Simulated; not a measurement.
# V2As2, r2SCAN: a self-consistent calculation at fixed positions

Program: an electronic-structure code (development build), plane waves with its own PAW datasets. The cell is a known structure type with other elements put in, at an estimated volume. It was generated, and needn't be a real material.

## Input

Lengths are in Å, energies in eV and positions fractional. Keys for the starting density, mixing and convergence are left out.

```yaml
crystal:
  lattice:
    - [5.14714565, 2.57357282, 2.57357282]
    - [2.57357282, 5.14714565, 2.57357282]
    - [2.57357282, 2.57357282, 5.14714565]
  atoms:
    - { symbol: V, position: [0.0, 0.0, 0.0], spin: 2.0 }
    - { symbol: V, position: [0.5, 0.5, 0.5], spin: -2.0 }
    - { symbol: As, position: [0.25, 0.25, 0.25] }
    - { symbol: As, position: [0.75, 0.75, 0.75] }
kpoints:
  mp_grid: { grid: [6, 6, 6], shift: [0.0, 0.0, 0.0] }
magnetization:
  spin_polarized: true
scf:
  occupations: { method: fermi_dirac, width: 0.0579 }
hamiltonian:
  pseudopotentials: { kind: paw }
  xc: r2scan
basis:
  ecutwfc: 500
```

## Result

- Free energy: -15564.9948 eV per cell, -3891.2487 eV per atom (its zero depends on the PAW datasets)
- Energy extrapolated to zero smearing: -15564.9803 eV per cell
- Valence electrons: 56
- k-points at the start of the run: 112 (the crystal's symmetry wasn't imposed)
- Spin: collinear
- Total spin moment of the cell: about 0.0 μB

Electrons near each atom are the smooth valence density's integral over a sphere (radii in Å: V 1.40, As 1.40). The spheres may overlap, only waves up to 11 Å⁻¹ are summed, and the values aren't ionic charges. The spin moments are the program's own, from other spheres that don't overlap.

| Atom | Electrons | Spin moment, μB |
|---|---|---|
| V 1 | 12.12 | 1.88 |
| V 2 | 12.12 | -1.88 |
| As 3 | 14.38 | 0.00 |
| As 4 | 14.38 | 0.00 |

Long-wave Fourier components of the smooth valence density, as the integral over the cell of the density times exp(-iG·r), in electrons:

| h k l | d, Å | Re | Im |
|---|---|---|---|
| 0 1 1 | 2.972 | -3.57 | 0.00 |
| 1 0 1 | 2.972 | -3.54 | 0.00 |
| 1 1 0 | 2.972 | -3.54 | 0.00 |
| 2 2 2 | 2.972 | -3.52 | 0.00 |
| 1 2 1 | 2.574 | 32.8 | 0.00 |
| 2 1 1 | 2.574 | 32.6 | 0.00 |
| 1 1 2 | 2.574 | 32.8 | 0.00 |
| 1 0 -1 | 1.820 | 23.1 | 0.00 |
| 0 1 -1 | 1.820 | 23.1 | 0.00 |
| 1 -1 0 | 1.820 | 23.1 | 0.00 |
| 3 3 2 | 1.820 | 23.1 | 0.00 |
| 3 2 3 | 1.820 | 23.1 | 0.00 |
| 2 3 3 | 1.820 | 23.1 | 0.00 |
| 0 0 2 | 1.552 | -2.42 | 0.00 |

This state isn't known to be the ground state.
